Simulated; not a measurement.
# Si4La4, r2SCAN: a self-consistent calculation at fixed positions

Program: an electronic-structure code (development build), plane waves with its own PAW datasets. The cell is a known structure type with other elements put in, then strained and with its atoms displaced. It was generated, and needn't be a real material.

## Input

Lengths are in Å, energies in eV and positions fractional. Keys for the starting density, mixing and convergence are left out.

```yaml
crystal:
  lattice:
    - [4.550437, 0.10119, 0.028384]
    - [2.122445, -6.794314, -0.088711]
    - [-0.041993, -0.10084, -6.459464]
  atoms:
    - { symbol: Si, position: [0.364201, 0.215363, 0.441075] }
    - { symbol: Si, position: [0.60446, 0.782465, 0.978291] }
    - { symbol: Si, position: [0.616975, 0.833543, 0.54625] }
    - { symbol: Si, position: [0.413327, 0.212626, 0.041463] }
    - { symbol: La, position: [0.055751, 0.910073, 0.273136] }
    - { symbol: La, position: [0.95342, 0.109193, 0.757394] }
    - { symbol: La, position: [0.270961, 0.531773, 0.756918] }
    - { symbol: La, position: [0.779807, 0.419741, 0.239845] }
kpoints:
  mp_grid: { grid: [4, 3, 3], shift: [0.5, 0.5, 0.0] }
magnetization:
  spin_polarized: false
scf:
  occupations: { method: gaussian, width: 0.0715 }
  lower_state_search: "off"
hamiltonian:
  pseudopotentials: { kind: paw }
  xc: r2scan
basis:
  ecutwfc: 500
```

## Result

- Free energy: -27619.6639 eV per cell, -3452.4580 eV per atom (its zero depends on the PAW datasets)
- Energy extrapolated to zero smearing: -27619.6584 eV per cell
- Valence electrons: 60
- k-points at the start of the run: 18
- Spin: not polarised

Electrons near each atom are the smooth valence density's integral over a sphere (radii in Å: Si 1.40, La 1.40). The spheres may overlap, only waves up to 11 Å⁻¹ are summed, and the values aren't ionic charges.

| Atom | Electrons |
|---|---|
| Si 1 | 3.41 |
| Si 2 | 3.20 |
| Si 3 | 3.26 |
| Si 4 | 3.43 |
| La 5 | 8.31 |
| La 6 | 8.29 |
| La 7 | 8.26 |
| La 8 | 8.33 |

Long-wave Fourier components of the smooth valence density, as its integral over the cell times exp(-iG·r), in electrons:

| h k l | d, Å | Re | Im |
|---|---|---|---|
| 0 1 0 | 6.837 | 1.61 | -3.74 |
| 0 0 1 | 6.457 | 0.33 | -0.55 |
| 0 1 1 | 4.767 | -1.14 | -1.72 |
| 0 1 -1 | 4.625 | -2.86 | 0.39 |
| 1 0 0 | 4.373 | 5.80 | -0.41 |
| 1 1 0 | 4.258 | 8.94 | -0.59 |
| 1 0 -1 | 3.656 | -7.12 | 2.09 |
| 1 0 1 | 3.586 | 5.03 | -0.60 |
| 1 1 -1 | 3.558 | 6.11 | -0.56 |
| 1 1 1 | 3.552 | -5.75 | -0.54 |
| 0 2 0 | 3.419 | 4.96 | 2.53 |
| 1 -1 0 | 3.293 | 4.52 | 1.35 |
| 0 0 2 | 3.228 | -12.8 | 1.38 |
| 1 2 0 | 3.150 | 1.30 | -1.57 |

This state isn't known to be the ground state.
